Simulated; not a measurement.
# S8F2Nd4Cu2, r2SCAN: a self-consistent calculation at fixed positions

Program: an electronic-structure code (development build), plane waves with its own PAW datasets. The cell is a known structure type with other elements put in, at an estimated volume. It was generated, and needn't be a real material.

## Input

Lengths are in Å, energies in eV and positions fractional. Keys for the starting density, mixing and convergence are left out.

```yaml
crystal:
  lattice:
    - [3.875019, 0.0, 0.0]
    - [1.93751, -6.63265, 0.0]
    - [0.0, 0.0, -13.274807]
  atoms:
    - { symbol: S, position: [0.0, 0.0, 0.0] }
    - { symbol: S, position: [0.0, 0.0, 0.5] }
    - { symbol: F, position: [0.10667, 0.78666, 0.75] }
    - { symbol: F, position: [0.89333, 0.21334, 0.25] }
    - { symbol: Nd, position: [0.3658, 0.2684, 0.93859] }
    - { symbol: Nd, position: [0.6342, 0.7316, 0.43859] }
    - { symbol: Nd, position: [0.6342, 0.7316, 0.06141] }
    - { symbol: Nd, position: [0.3658, 0.2684, 0.56141] }
    - { symbol: S, position: [0.26115, 0.4777, 0.38859] }
    - { symbol: S, position: [0.73885, 0.5223, 0.88859] }
    - { symbol: S, position: [0.73885, 0.5223, 0.61141] }
    - { symbol: S, position: [0.26115, 0.4777, 0.11141] }
    - { symbol: S, position: [0.4255, 0.149, 0.75] }
    - { symbol: S, position: [0.5745, 0.851, 0.25] }
    - { symbol: Cu, position: [0.83517, 0.32966, 0.75] }
    - { symbol: Cu, position: [0.16483, 0.67034, 0.25] }
kpoints:
  mp_grid: { grid: [5, 3, 2], shift: [0.5, 0.0, 0.0] }
magnetization:
  spin_polarized: false
scf:
  occupations: { method: fermi_dirac }
  lower_state_search: standard
hamiltonian:
  pseudopotentials: { kind: paw }
  xc: r2scan
basis:
  ecutwfc: 500
```

## Result

- Free energy: -51516.2468 eV per cell, -3219.7654 eV per atom (its zero depends on the PAW datasets)
- Energy extrapolated to zero smearing: -51515.6277 eV per cell
- Valence electrons: 156
- k-points at the start of the run: 16
- Spin: not polarised

Electrons near each atom are the smooth valence density's integral over a sphere (radii in Å: S 1.32, F 0.96, Nd 1.40, Cu 1.40). The spheres may overlap, only waves up to 11 Å⁻¹ are summed, and the values aren't ionic charges.

| Atom | Electrons |
|---|---|
| S 1 | 5.41 |
| S 2 | 5.41 |
| F 3 | 6.55 |
| F 4 | 6.55 |
| Nd 5 | 11.63 |
| Nd 6 | 11.63 |
| Nd 7 | 11.63 |
| Nd 8 | 11.63 |
| S 9 | 5.46 |
| S 10 | 5.46 |
| S 11 | 5.46 |
| S 12 | 5.46 |
| S 13 | 5.43 |
| S 14 | 5.43 |
| Cu 15 | 18.93 |
| Cu 16 | 18.93 |

Long-wave Fourier components of the smooth valence density, as its integral over the cell times exp(-iG·r), in electrons:

| h k l | d, Å | Re | Im |
|---|---|---|---|
| 0 0 2 | 6.637 | -12.9 | 0.00 |
| 0 1 0 | 6.633 | -23.2 | 0.00 |
| 0 1 1 | 5.933 | 40.0 | 0.00 |
| 0 1 -1 | 5.933 | -40.0 | 0.00 |
| 0 1 2 | 4.692 | 10.3 | 0.00 |
| 0 1 -2 | 4.692 | 10.3 | 0.00 |
| 1 0 0 | 3.720 | 4.06 | 0.00 |
| 1 1 0 | 3.720 | 4.06 | 0.00 |
| 0 1 3 | 3.681 | 6.69 | 0.00 |
| 0 1 -3 | 3.681 | -6.69 | 0.00 |
| 1 0 1 | 3.582 | -15.9 | 0.00 |
| 1 0 -1 | 3.582 | 15.9 | 0.00 |
| 1 1 1 | 3.582 | 15.9 | 0.00 |
| 1 1 -1 | 3.582 | -15.9 | 0.00 |

This state isn't known to be the ground state.
